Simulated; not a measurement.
# MgSe, PBE: a self-consistent calculation at fixed positions

Program: an electronic-structure code (development build), plane waves with its own PAW datasets. The cell is strained, with displaced atoms. It was generated, and needn't be a real material.

## Input

Lengths are in Å, energies in eV and positions fractional. Keys for the starting density, mixing and convergence are left out.

```yaml
crystal:
  lattice:
    - [0.013285, 2.729681, 2.737429]
    - [2.710879, 0.027219, 2.723495]
    - [2.743875, 2.748743, -0.005777]
  atoms:
    - { symbol: Mg, position: [0.933005, 0.026881, 0.012469] }
    - { symbol: Se, position: [0.517322, 0.533029, 0.48497] }
kpoints:
  mp_grid: { grid: [6, 6, 6], shift: [0.5, 0.5, 0.0] }
magnetization:
  spin_polarized: false
scf:
  occupations: { method: fermi_dirac }
  lower_state_search: "off"
hamiltonian:
  pseudopotentials: { kind: paw }
  xc: pbe
basis:
  ecutwfc: 420
```

## Result

- Free energy: -7395.2411 eV per cell, -3697.6205 eV per atom (its zero depends on the PAW datasets)
- Energy extrapolated to zero smearing: -7395.2411 eV per cell
- Valence electrons: 26
- k-points at the start of the run: 108
- Spin: not polarised

Electrons near each atom are the smooth valence density's integral over a sphere (radii in Å: Mg 1.40, Se 1.40). The spheres may overlap, only waves up to 11 Å⁻¹ are summed, and the values aren't ionic charges.

| Atom | Electrons |
|---|---|
| Mg 1 | 8.98 |
| Se 2 | 15.23 |

Long-wave Fourier components of the smooth valence density, as its integral over the cell times exp(-iG·r), in electrons:

| h k l | d, Å | Re | Im |
|---|---|---|---|
| 0 0 1 | 3.171 | -4.12 | -1.66 |
| 1 1 1 | 3.162 | -3.96 | 3.79 |
| 1 0 0 | 3.141 | -4.66 | 4.23 |
| 0 1 0 | 3.120 | -3.93 | 1.12 |
| 1 1 0 | 2.733 | 16.3 | -1.48 |
| 1 0 1 | 2.725 | 16.6 | 2.14 |
| 0 1 1 | 2.720 | 16.7 | -2.81 |
| 1 1 2 | 1.942 | 13.1 | -0.41 |
| 1 0 -1 | 1.935 | 12.3 | 1.20 |
| 2 1 1 | 1.933 | 11.7 | 0.75 |
| 0 1 -1 | 1.927 | 12.7 | -2.72 |
| 1 2 1 | 1.921 | 12.4 | -3.06 |
| 1 -1 0 | 1.909 | 12.0 | 3.84 |
| 0 1 2 | 1.652 | -1.51 | -1.50 |

This state isn't known to be the ground state.
